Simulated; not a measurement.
# Pt2Nd2Ge2, r2SCAN +U: a self-consistent calculation at fixed positions

Program: an electronic-structure code (development build), plane waves with its own PAW datasets. The cell is a known structure type with other elements put in, at an estimated volume. It was generated, and needn't be a real material.

## Input

Lengths are in Å, energies in eV and positions fractional. Keys for the starting density, mixing and convergence are left out.

```yaml
crystal:
  lattice:
    - [-2.25517945, 3.74297152, 3.91524166]
    - [4.51035889, 0.0, 0.0]
    - [2.25517945, 3.74297152, -3.91524166]
  atoms:
    - { symbol: Pt, position: [0.0357, 0.314, 0.4077] }
    - { symbol: Pt, position: [0.5923, 0.314, 0.9643] }
    - { symbol: Nd, position: [0.186, 0.686, 0.814], spin: 3.0 }
    - { symbol: Nd, position: [0.625, 0.625, 0.375], spin: 3.0 }
    - { symbol: Ge, position: [0.19, 0.984, 0.222] }
    - { symbol: Ge, position: [0.778, 0.984, 0.81] }
kpoints:
  mp_grid: { grid: [4, 5, 4], shift: [0.0, 0.5, 0.0] }
magnetization:
  spin_polarized: true
scf:
  occupations: { method: fermi_dirac, width: 0.1056 }
hamiltonian:
  pseudopotentials: { kind: paw }
  xc: r2scan
  hubbard:
    projectors: all-electron-ortho-atomic
    sites: [{ species: Nd, l: f, u_eff: 3.44 }]
basis:
  ecutwfc: 500
```

## Result

- Free energy: -48376.1423 eV per cell, -8062.6904 eV per atom (its zero depends on the PAW datasets)
- Energy extrapolated to zero smearing: -48376.0945 eV per cell
- Valence electrons: 92
- k-points at the start of the run: 42 (the crystal's symmetry wasn't imposed)
- Spin: collinear
- Total spin moment of the cell: about 6.3 μB

Electrons near each atom are the smooth valence density's integral over a sphere (radii in Å: Pt 1.40, Nd 1.40, Ge 1.40). The spheres may overlap, only waves up to 11 Å⁻¹ are summed, and the values aren't ionic charges. The spin moments are the program's own, from other spheres that don't overlap.

| Atom | Electrons | Spin moment, μB |
|---|---|---|
| Pt 1 | 17.04 | -0.04 |
| Pt 2 | 17.05 | -0.04 |
| Nd 3 | 11.45 | 3.07 |
| Nd 4 | 11.40 | 3.08 |
| Ge 5 | 13.05 | -0.01 |
| Ge 6 | 13.05 | -0.01 |

Long-wave Fourier components of the smooth valence density, as the integral over the cell of the density times exp(-iG·r), in electrons:

| h k l | d, Å | Re | Im |
|---|---|---|---|
| 0 0 1 | 5.411 | 5.47 | -3.39 |
| 1 0 0 | 5.411 | 5.48 | 3.39 |
| 1 0 -1 | 3.915 | -2.82 | 8.88 |
| 1 -1 -1 | 3.908 | 2.16 | -8.41 |
| 0 1 0 | 3.908 | 2.16 | -8.42 |
| 0 1 1 | 3.863 | 1.36 | 0.00 |
| 1 -1 0 | 3.863 | 1.36 | 0.00 |
| 1 0 1 | 3.743 | -26.4 | 0.00 |
| 1 -1 -2 | 2.750 | 11.3 | -3.13 |
| 2 -1 -1 | 2.750 | 11.3 | -3.12 |
| 1 1 0 | 2.750 | 11.3 | -3.13 |
| 0 1 -1 | 2.750 | 11.3 | -3.13 |
| 0 0 2 | 2.705 | -6.30 | 26.0 |
| 2 0 0 | 2.705 | -6.30 | -26.0 |

This state isn't known to be the ground state. An open f shell has many self-consistent states, and a run often ends in a higher one.
